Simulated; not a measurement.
# O6Hf2CuW, a composed functional: a self-consistent calculation at fixed positions

Program: an electronic-structure code (development build), plane waves with its own PAW datasets. The cell is a known structure type with other elements put in, then strained and with its atoms displaced. It was generated, and needn't be a real material.

## Input

Lengths are in Å, energies in eV and positions fractional. Keys for the starting density, mixing and convergence are left out.

```yaml
crystal:
  lattice:
    - [-0.038215, 5.139219, -0.004792]
    - [5.105776, -0.038215, -0.010668]
    - [2.54205, 2.554216, -3.978653]
  atoms:
    - { symbol: O, position: [0.212706, 0.212963, 0.556133] }
    - { symbol: O, position: [0.780937, 0.757123, 0.443435] }
    - { symbol: Hf, position: [0.752405, 0.276849, 0.499498] }
    - { symbol: Hf, position: [0.203944, 0.751796, 0.539179] }
    - { symbol: O, position: [0.280093, 0.185258, 0.993929] }
    - { symbol: O, position: [0.193251, 0.676601, 0.02364] }
    - { symbol: O, position: [0.712763, 0.801604, 0.988467] }
    - { symbol: O, position: [0.775684, 0.276543, 0.00996] }
    - { symbol: Cu, position: [0.542924, 0.493153, 0.988819] }
    - { symbol: W, position: [0.979707, 0.005796, 0.000761] }
kpoints:
  mp_grid: { grid: [4, 4, 5], shift: [0.5, 0.5, 0.5] }
magnetization:
  spin_polarized: false
scf:
  occupations: { method: fermi_dirac, width: 0.079 }
  lower_state_search: "off"
hamiltonian:
  pseudopotentials: { kind: paw }
  xc: { exchange: r2scan, correlation: pbe }
basis:
  ecutwfc: 500
```

## Result

- Free energy: -51896.2009 eV per cell, -5189.6201 eV per atom (its zero depends on the PAW datasets)
- Energy extrapolated to zero smearing: -51896.1577 eV per cell
- Valence electrons: 121
- k-points at the start of the run: 40
- Spin: not polarised

Electrons near each atom are the smooth valence density's integral over a sphere (radii in Å: O 0.95, Hf 1.40, Cu 1.40, W 1.40). The spheres may overlap, only waves up to 11 Å⁻¹ are summed, and the values aren't ionic charges.

| Atom | Electrons |
|---|---|
| O 1 | 5.93 |
| O 2 | 5.95 |
| Hf 3 | 23.74 |
| Hf 4 | 23.69 |
| O 5 | 5.96 |
| O 6 | 5.82 |
| O 7 | 6.02 |
| O 8 | 6.12 |
| Cu 9 | 20.38 |
| W 10 | 15.53 |

Long-wave Fourier components of the smooth valence density, as its integral over the cell times exp(-iG·r), in electrons:

| h k l | d, Å | Re | Im |
|---|---|---|---|
| 1 0 1 | 4.318 | -6.28 | 4.20 |
| 1 0 0 | 4.311 | 2.85 | 6.69 |
| 0 1 1 | 4.303 | -5.49 | -1.37 |
| 0 1 0 | 4.286 | -7.98 | -0.92 |
| 0 0 1 | 3.971 | -3.48 | 5.44 |
| 1 -1 0 | 3.649 | -5.59 | -12.5 |
| 1 1 1 | 3.595 | -5.38 | 2.38 |
| 1 -1 -1 | 2.689 | 40.0 | 6.30 |
| 1 -1 1 | 2.685 | 42.4 | 3.23 |
| 1 1 2 | 2.671 | 42.9 | -9.04 |
| 1 1 0 | 2.659 | 41.5 | -0.76 |
| 2 0 1 | 2.569 | 41.5 | -1.06 |
| 0 2 1 | 2.553 | 43.8 | -8.12 |
| 1 0 2 | 2.355 | -14.3 | 2.14 |

This state isn't known to be the ground state.
